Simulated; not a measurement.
# FeO2Ag, a composed functional: a self-consistent calculation at fixed positions

Program: an electronic-structure code (development build), plane waves with its own PAW datasets. The cell is a known structure type with other elements put in, at an estimated volume. It was generated, and needn't be a real material.

## Input

Lengths are in Å, energies in eV and positions fractional. Keys for the starting density, mixing and convergence are left out.

```yaml
crystal:
  lattice:
    - [2.93594694, 0.0, 0.0]
    - [-1.46797347, 2.54260895, 0.0]
    - [0.0, -1.69506901, 6.06860737]
  atoms:
    - { symbol: Fe, position: [0.5, 0.0, 0.5], spin: 4.0 }
    - { symbol: O, position: [0.1119, 0.2238, 0.3357], spin: 0.0 }
    - { symbol: O, position: [0.8881, 0.7762, 0.6643], spin: 0.0 }
    - { symbol: Ag, position: [0.0, 0.0, 0.0], spin: 0.0 }
kpoints:
  mp_grid: { grid: [7, 7, 3], shift: [0, 0, 0] }
magnetization:
  spin_polarized: true
scf:
  occupations: { method: fermi_dirac, width: 0.0215 }
hamiltonian:
  pseudopotentials: { kind: paw }
  xc:
    exchange: pbe
    correlation: pbe
    exx: { coeff: 0.372, omega: 0.278 }
basis:
  ecutwfc: 420
```

## Result

- Free energy: -13206.8051 eV per cell, -3301.7013 eV per atom (its zero depends on the PAW datasets)
- Energy extrapolated to zero smearing: -13206.8051 eV per cell
- Valence electrons: 47
- k-points at the start of the run: 44
- Spin: collinear
- Total spin moment of the cell: about 1.0 μB

Electrons near each atom are the smooth valence density's integral over a sphere (radii in Å: Fe 1.40, O 0.95, Ag 1.40). The spheres may overlap, only waves up to 11 Å⁻¹ are summed, and the values aren't ionic charges. The spin moments are the program's own, from other spheres that don't overlap.

| Atom | Electrons | Spin moment, μB |
|---|---|---|
| Fe 1 | 16.40 | 0.96 |
| O 2 | 5.79 | -0.05 |
| O 3 | 5.79 | -0.05 |
| Ag 4 | 18.27 | 0.00 |

Long-wave Fourier components of the smooth valence density, as its integral over the cell times exp(-iG·r), in electrons:

| h k l | d, Å | Re | Im |
|---|---|---|---|
| 0 0 1 | 6.069 | -3.22 | 0.00 |
| 0 0 2 | 3.034 | 19.9 | 0.00 |
| 1 0 0 | 2.518 | 6.85 | 0.00 |
| 1 -1 0 | 2.518 | 6.85 | 0.00 |
| 0 1 -1 | 2.518 | 6.85 | 0.00 |
| 1 0 -1 | 2.449 | 21.8 | 0.00 |
| 1 -1 1 | 2.449 | 21.8 | 0.00 |
| 0 1 0 | 2.449 | 21.8 | 0.00 |
| 0 1 -2 | 2.220 | 12.3 | 0.00 |
| 1 0 1 | 2.220 | 12.3 | 0.00 |
| 1 -1 -1 | 2.220 | 12.3 | 0.00 |
| 1 0 -2 | 2.085 | -5.72 | 0.00 |
| 1 -1 2 | 2.085 | -5.72 | 0.00 |
| 0 1 1 | 2.085 | -5.72 | 0.00 |

A later search on this cell and these settings reached a state 309 meV per atom lower, so the state above isn't the ground state.
